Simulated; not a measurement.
# Sb4Be2, PBE: a self-consistent calculation at fixed positions

Program: an electronic-structure code (development build), plane waves with its own PAW datasets. The cell is a known structure type with other elements put in, at an estimated volume, with no exact symmetry. It was generated, and needn't be a real material.

## Input

Lengths are in Å, energies in eV and positions fractional. Keys for the starting density, mixing and convergence are left out.

```yaml
crystal:
  lattice:
    - [-0.01808367, -0.05627304, 5.35009611]
    - [5.36262956, -0.05710221, -0.01816767]
    - [2.63701237, 4.97559382, -2.73694889]
  atoms:
    - { symbol: Sb, position: [0.145901, 0.127449, 0.217322] }
    - { symbol: Sb, position: [0.860827, 0.909686, 0.757698] }
    - { symbol: Sb, position: [0.387576, 0.363372, 0.724293] }
    - { symbol: Sb, position: [0.607461, 0.692824, 0.264346] }
    - { symbol: Be, position: [0.314674, 0.99273, 0.024865] }
    - { symbol: Be, position: [0.763638, 0.009895, 0.018902] }
kpoints:
  mp_grid: { grid: [4, 4, 4], shift: [0.0, 0.5, 0.0] }
magnetization:
  spin_polarized: false
scf:
  occupations: { method: gaussian, width: 0.1525 }
  lower_state_search: "off"
hamiltonian:
  pseudopotentials: { kind: paw }
  xc: pbe
basis:
  ecutwfc: 420
```

## Result

- Free energy: -26116.4888 eV per cell, -4352.7481 eV per atom (its zero depends on the PAW datasets)
- Energy extrapolated to zero smearing: -26116.4681 eV per cell
- Valence electrons: 64
- k-points at the start of the run: 32
- Spin: not polarised

Electrons near each atom are the smooth valence density's integral over a sphere (radii in Å: Sb 1.40, Be 1.31). The spheres may overlap, only waves up to 11 Å⁻¹ are summed, and the values aren't ionic charges.

| Atom | Electrons |
|---|---|
| Sb 1 | 13.24 |
| Sb 2 | 13.08 |
| Sb 3 | 13.10 |
| Sb 4 | 13.41 |
| Be 5 | 3.48 |
| Be 6 | 2.91 |

Long-wave Fourier components of the smooth valence density, as its integral over the cell times exp(-iG·r), in electrons:

| h k l | d, Å | Re | Im |
|---|---|---|---|
| 0 0 1 | 4.974 | 2.69 | -0.30 |
| 0 1 0 | 4.763 | 8.92 | -0.02 |
| 1 0 -1 | 4.754 | 7.01 | -1.73 |
| 0 1 1 | 4.678 | 11.5 | -2.90 |
| 1 0 0 | 4.670 | -3.80 | -0.49 |
| 1 -1 -1 | 3.800 | -2.85 | -1.29 |
| 1 1 0 | 3.773 | -3.58 | 0.53 |
| 1 1 -1 | 3.051 | 34.8 | -7.34 |
| 1 -1 0 | 3.020 | 33.3 | 4.91 |
| 1 -1 -2 | 3.020 | -30.7 | -0.84 |
| 1 1 1 | 2.964 | -34.2 | 3.19 |
| 0 1 -1 | 2.848 | 0.29 | 0.62 |
| 1 0 -2 | 2.846 | 8.44 | 0.38 |
| 0 1 2 | 2.794 | -9.32 | -1.48 |

This state isn't known to be the ground state.
